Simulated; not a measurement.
# B4La2Ni4Ru, PBE: a self-consistent calculation at fixed positions

Program: an electronic-structure code (development build), plane waves with its own PAW datasets. The cell is a crystal's, with a point defect. It was generated, and needn't be a real material.

## Input

Lengths are in Å, energies in eV and positions fractional. Keys for the starting density, mixing and convergence are left out.

```yaml
crystal:
  lattice:
    - [-0.001555, 5.083121, 0.008499]
    - [4.848824, -2.543036, -0.008117]
    - [0.973791, 2.532125, -5.495445]
  atoms:
    - { symbol: B, position: [0.392184, 0.594404, 0.843342] }
    - { symbol: B, position: [0.621528, 0.388529, 0.154179] }
    - { symbol: La, position: [0.083779, 0.795325, 0.639915] }
    - { symbol: La, position: [0.927488, 0.200821, 0.355496] }
    - { symbol: Ni, position: [0.449928, 0.288342, 0.88087] }
    - { symbol: Ni, position: [0.059748, 0.723673, 0.125798] }
    - { symbol: Ni, position: [0.564661, 0.723166, 0.133788] }
    - { symbol: Ni, position: [0.955389, 0.283075, 0.863035] }
    - { symbol: Ru, position: [0.53181, 0.509639, 0.483943] }
    - { symbol: B, position: [0.433449, 0.05313, 0.138968] }
    - { symbol: B, position: [0.513814, 0.933848, 0.875917] }
kpoints:
  mp_grid: { grid: [5, 4, 4], shift: [0.5, 0.0, 0.5] }
magnetization:
  spin_polarized: false
scf:
  occupations: { method: fermi_dirac }
  lower_state_search: "off"
hamiltonian:
  pseudopotentials: { kind: paw }
  xc: pbe
basis:
  ecutwfc: 420
```

## Result

- Free energy: -42365.0804 eV per cell, -3851.3709 eV per atom (its zero depends on the PAW datasets)
- Energy extrapolated to zero smearing: -42364.9823 eV per cell
- Valence electrons: 122
- k-points at the start of the run: 40
- Spin: not polarised

Electrons near each atom are the smooth valence density's integral over a sphere (radii in Å: B 1.15, La 1.40, Ni 1.38, Ru 1.40). The spheres may overlap, only waves up to 11 Å⁻¹ are summed, and the values aren't ionic charges.

| Atom | Electrons |
|---|---|
| B 1 | 3.40 |
| B 2 | 3.42 |
| La 3 | 8.38 |
| La 4 | 8.38 |
| Ni 5 | 18.44 |
| Ni 6 | 18.48 |
| Ni 7 | 18.23 |
| Ni 8 | 18.14 |
| Ru 9 | 15.65 |
| B 10 | 3.48 |
| B 11 | 3.41 |

Long-wave Fourier components of the smooth valence density, as its integral over the cell times exp(-iG·r), in electrons:

| h k l | d, Å | Re | Im |
|---|---|---|---|
| 0 0 1 | 5.499 | 27.7 | -1.93 |
| 0 1 0 | 4.773 | -20.7 | 1.18 |
| 1 -1 0 | 4.284 | 8.68 | -1.87 |
| 1 0 1 | 4.275 | 7.11 | -0.62 |
| 1 0 0 | 4.043 | -7.48 | 1.43 |
| 1 -1 1 | 4.036 | -7.79 | -1.89 |
| 0 1 1 | 3.965 | 33.5 | -1.20 |
| 0 1 -1 | 3.327 | -29.2 | -0.32 |
| 1 -1 -1 | 2.966 | -9.97 | 1.56 |
| 1 0 2 | 2.956 | -13.5 | -1.71 |
| 0 0 2 | 2.749 | 3.40 | 1.68 |
| 1 0 -1 | 2.734 | -1.93 | -4.38 |
| 1 -1 2 | 2.727 | -0.82 | -2.31 |
| 1 -2 0 | 2.716 | -16.8 | 1.41 |

This state isn't known to be the ground state.
